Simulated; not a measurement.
# Sn, HSE06: a self-consistent calculation at fixed positions

Program: an electronic-structure code (development build), plane waves with its own PAW datasets. The system is an isolated atom, molecule or cluster in a periodic box.

## Input

Lengths are in Å, energies in eV and positions fractional. Keys for the starting density, mixing and convergence are left out.

```yaml
crystal:
  lattice:
    - [10.201004, 0.0, 0.0]
    - [0.0, 10.711934, 0.0]
    - [0.0, 0.0, 10.534911]
  atoms:
    - { symbol: Sn, position: [0.5, 0.5, 0.5], spin: 2.0 }
kpoints:
  mp_grid: { grid: [1, 1, 1], shift: [0, 0, 0] }
magnetization:
  spin_polarized: true
scf:
  occupations: { method: fermi_dirac }
hamiltonian:
  pseudopotentials: { kind: paw }
  xc: hse06
basis:
  ecutwfc: 420
```

## Result

- Free energy: -6025.2002 eV per cell, -6025.2002 eV per atom (its zero depends on the PAW datasets)
- Energy extrapolated to zero smearing: -6025.1956 eV per cell
- Valence electrons: 14
- k-points at the start of the run: 1
- Spin: collinear
- Total spin moment of the cell: about 2.0 μB

Electrons near each atom are the smooth valence density's integral over a sphere (radii in Å: Sn 1.40). The spheres may overlap, only waves up to 11 Å⁻¹ are summed, and the values aren't ionic charges. The spin moments are the program's own, from other spheres that don't overlap.

| Atom | Electrons | Spin moment, μB |
|---|---|---|
| Sn 1 | 11.96 | 2.00 |

Long-wave Fourier components of the smooth valence density, as its integral over the cell times exp(-iG·r), in electrons:

| h k l | d, Å | Re | Im |
|---|---|---|---|
| 0 1 0 | 10.712 | -13.3 | 0.00 |
| 0 0 1 | 10.535 | -13.2 | 0.00 |
| 1 0 0 | 10.201 | -13.1 | 0.00 |
| 0 1 1 | 7.511 | 12.7 | 0.00 |
| 0 1 -1 | 7.511 | 12.4 | 0.00 |
| 1 1 0 | 7.387 | 12.4 | 0.00 |
| 1 -1 0 | 7.387 | 12.4 | 0.00 |
| 1 0 1 | 7.328 | 12.4 | 0.00 |
| 1 0 -1 | 7.328 | 12.4 | 0.00 |
| 1 1 1 | 6.048 | -12.0 | 0.00 |
| 1 1 -1 | 6.048 | -11.7 | 0.00 |
| 1 -1 1 | 6.048 | -11.7 | 0.00 |
| 1 -1 -1 | 6.048 | -12.0 | 0.00 |
| 0 2 0 | 5.356 | 11.5 | 0.00 |

This state isn't known to be the ground state.
